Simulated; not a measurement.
# Mn3CdCo, a composed functional: a self-consistent calculation at fixed positions

Program: an electronic-structure code (development build), plane waves with its own PAW datasets. The cell is a known structure type with other elements put in, at an estimated volume. It was generated, and needn't be a real material.

## Input

Lengths are in Å, energies in eV and positions fractional. Keys for the starting density, mixing and convergence are left out.

```yaml
crystal:
  lattice:
    - [4.14706, 0.0, 0.0]
    - [0.0, 4.14706, 0.0]
    - [0.0, 0.0, 4.14706]
  atoms:
    - { symbol: Mn, position: [0.0, 0.5, 0.5] }
    - { symbol: Mn, position: [0.5, 0.0, 0.5] }
    - { symbol: Mn, position: [0.5, 0.5, 0.0] }
    - { symbol: Cd, position: [0.0, 0.0, 0.0] }
    - { symbol: Co, position: [0.5, 0.5, 0.5] }
kpoints:
  mp_grid: { grid: [4, 4, 4], shift: [0.5, 0.5, 0.5] }
magnetization:
  spin_polarized: false
scf:
  occupations: { method: fermi_dirac, width: 0.1164 }
  lower_state_search: "off"
hamiltonian:
  pseudopotentials: { kind: paw }
  xc: { exchange: { pbe: 0.32, rpw86: 0.68 }, correlation: pbe }
basis:
  ecutwfc: 420
```

## Result

- Free energy: -25170.1927 eV per cell, -5034.0385 eV per atom (its zero depends on the PAW datasets)
- Energy extrapolated to zero smearing: -25169.9437 eV per cell
- Valence electrons: 82
- k-points at the start of the run: 4
- Spin: not polarised

Electrons near each atom are the smooth valence density's integral over a sphere (radii in Å: Mn 1.40, Cd 1.40, Co 1.39). The spheres may overlap, only waves up to 11 Å⁻¹ are summed, and the values aren't ionic charges.

| Atom | Electrons |
|---|---|
| Mn 1 | 14.93 |
| Mn 2 | 14.93 |
| Mn 3 | 14.93 |
| Cd 4 | 18.82 |
| Co 5 | 18.51 |

Long-wave Fourier components of the smooth valence density, as its integral over the cell times exp(-iG·r), in electrons:

| h k l | d, Å | Re | Im |
|---|---|---|---|
| 0 0 1 | 4.147 | -10.6 | 0.00 |
| 0 1 0 | 4.147 | -10.6 | 0.00 |
| 1 0 0 | 4.147 | -10.6 | 0.00 |
| 0 1 1 | 2.932 | 15.4 | 0.00 |
| 0 1 -1 | 2.932 | 15.4 | 0.00 |
| 1 0 1 | 2.932 | 15.4 | 0.00 |
| 1 0 -1 | 2.932 | 15.4 | 0.00 |
| 1 1 0 | 2.932 | 15.4 | 0.00 |
| 1 -1 0 | 2.932 | 15.4 | 0.00 |
| 1 1 1 | 2.394 | 26.7 | 0.00 |
| 1 1 -1 | 2.394 | 26.7 | 0.00 |
| 1 -1 1 | 2.394 | 26.7 | 0.00 |
| 1 -1 -1 | 2.394 | 26.7 | 0.00 |
| 0 0 2 | 2.074 | 42.7 | 0.00 |

This state isn't known to be the ground state.
